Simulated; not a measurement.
# Cl2O2Mn2, PBE +U: a self-consistent calculation at fixed positions

Program: an electronic-structure code (development build), plane waves with its own PAW datasets. The cell is a known structure type with other elements put in, then strained and with its atoms displaced. It was generated, and needn't be a real material.

## Input

Lengths are in Å, energies in eV and positions fractional. Keys for the starting density, mixing and convergence are left out.

```yaml
crystal:
  lattice:
    - [3.624723, 0.001717, -0.033082]
    - [0.001717, 3.569262, -0.012179]
    - [-0.056074, -0.020643, 6.070779]
  atoms:
    - { symbol: Cl, position: [0.0001, 0.509252, 0.62811] }
    - { symbol: Cl, position: [0.497638, 0.001575, 0.361953] }
    - { symbol: O, position: [0.996812, 0.995958, 0.995072] }
    - { symbol: O, position: [0.512753, 0.489415, 0.001704] }
    - { symbol: Mn, position: [0.99138, 0.501028, 0.187347] }
    - { symbol: Mn, position: [0.479443, 0.002531, 0.808003] }
kpoints:
  mp_grid: { grid: [5, 5, 3], shift: [0.0, 0.0, 0.5] }
magnetization:
  spin_polarized: true
scf:
  occupations: { method: fermi_dirac, width: 0.0822 }
hamiltonian:
  pseudopotentials: { kind: paw }
  xc: pbe
  hubbard:
    projectors: all-electron-ortho-atomic
    sites: [{ species: Mn, l: d, u_eff: 6.64 }]
basis:
  ecutwfc: 420
```

## Result

- Free energy: -11087.8644 eV per cell, -1847.9774 eV per atom (its zero depends on the PAW datasets)
- Energy extrapolated to zero smearing: -11087.8253 eV per cell
- Valence electrons: 56
- k-points at the start of the run: 38
- Spin: collinear
- Total spin moment of the cell: about 8.0 μB

Electrons near each atom are the smooth valence density's integral over a sphere (radii in Å: Cl 1.28, O 0.95, Mn 1.40). The spheres may overlap, only waves up to 11 Å⁻¹ are summed, and the values aren't ionic charges. The spin moments are the program's own, from other spheres that don't overlap.

| Atom | Electrons | Spin moment, μB |
|---|---|---|
| Cl 1 | 6.29 | -0.10 |
| Cl 2 | 6.28 | -0.11 |
| O 3 | 5.58 | -0.57 |
| O 4 | 5.58 | -0.56 |
| Mn 5 | 14.09 | 4.03 |
| Mn 6 | 14.05 | 4.08 |

Long-wave Fourier components of the smooth valence density, as its integral over the cell times exp(-iG·r), in electrons:

| h k l | d, Å | Re | Im |
|---|---|---|---|
| 0 0 1 | 6.070 | 13.1 | 0.01 |
| 1 0 0 | 3.624 | 0.09 | -0.43 |
| 0 1 0 | 3.569 | 0.01 | -0.10 |
| 1 0 -1 | 3.137 | -1.60 | 13.9 |
| 1 0 1 | 3.087 | 1.89 | -13.4 |
| 0 1 -1 | 3.086 | -0.14 | -14.4 |
| 0 1 1 | 3.068 | -0.08 | 13.7 |
| 0 0 2 | 3.035 | -6.73 | -0.30 |
| 1 1 0 | 2.544 | -15.9 | -1.22 |
| 1 -1 0 | 2.542 | -15.8 | -2.72 |
| 1 1 -1 | 2.361 | 3.47 | -0.61 |
| 1 -1 -1 | 2.351 | 3.11 | -1.23 |
| 1 0 -2 | 2.348 | -0.51 | 17.0 |
| 1 -1 1 | 2.338 | 4.52 | -0.94 |

This state isn't known to be the ground state.
